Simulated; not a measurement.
# MoSn3, a composed functional: a self-consistent calculation at fixed positions

Program: an electronic-structure code (development build), plane waves with its own PAW datasets. The cell is a known structure type with other elements put in, then strained and with its atoms displaced. It was generated, and needn't be a real material.

## Input

Lengths are in Å, energies in eV and positions fractional. Keys for the starting density, mixing and convergence are left out.

```yaml
crystal:
  lattice:
    - [4.446661, 0.006612, -0.014371]
    - [0.006612, 4.465784, 0.015915]
    - [-0.014371, 0.015915, 4.459937]
  atoms:
    - { symbol: Mo, position: [0.9829, 0.990186, 0.978267] }
    - { symbol: Sn, position: [0.984026, 0.500763, 0.510777] }
    - { symbol: Sn, position: [0.512061, 0.98075, 0.514934] }
    - { symbol: Sn, position: [0.511165, 0.453398, 0.986548] }
kpoints:
  mp_grid: { grid: [3, 3, 3], shift: [0, 0, 0] }
magnetization:
  spin_polarized: false
scf:
  occupations: { method: fermi_dirac }
hamiltonian:
  pseudopotentials: { kind: paw }
  xc:
    exchange: pbe
    correlation: pbe
    exx: { coeff: 0.23, omega: 0.176 }
basis:
  ecutwfc: 420
```

## Result

The hybrid ran on the mesh above. Its free energy and density were then corrected to a 4×4×4 mesh, by adding the change that a PBE run showed between the two meshes.

- Free energy: -23038.7833 eV per cell, -5759.6958 eV per atom (its zero depends on the PAW datasets)
- Valence electrons: 56
- k-points at the start of the run: 14
- Spin: not polarised

Electrons near each atom are the smooth valence density's integral over a sphere (radii in Å: Mo 1.40, Sn 1.40). The spheres may overlap, only waves up to 11 Å⁻¹ are summed, and the values aren't ionic charges.

| Atom | Electrons |
|---|---|
| Mo 1 | 12.40 |
| Sn 2 | 12.26 |
| Sn 3 | 12.27 |
| Sn 4 | 12.26 |

Long-wave Fourier components of the smooth valence density, as its integral over the cell times exp(-iG·r), in electrons:

| h k l | d, Å | Re | Im |
|---|---|---|---|
| 0 1 0 | 4.466 | 0.28 | -1.10 |
| 0 0 1 | 4.460 | -0.16 | 4.08 |
| 1 0 0 | 4.447 | -0.14 | 3.76 |
| 0 1 1 | 3.167 | -0.01 | -2.36 |
| 1 0 -1 | 3.159 | -0.21 | -0.20 |
| 1 1 0 | 3.156 | -0.72 | 2.06 |
| 1 -1 0 | 3.146 | -0.80 | -1.81 |
| 0 1 -1 | 3.144 | -0.10 | -3.71 |
| 1 0 1 | 3.139 | -0.81 | 0.21 |
| 1 -1 -1 | 2.583 | 26.7 | -3.14 |
| 1 1 1 | 2.577 | 26.8 | 3.95 |
| 1 1 -1 | 2.575 | 27.3 | 3.28 |
| 1 -1 1 | 2.559 | 26.6 | -2.45 |
| 0 2 0 | 2.233 | 22.0 | 5.32 |

This state isn't known to be the ground state.
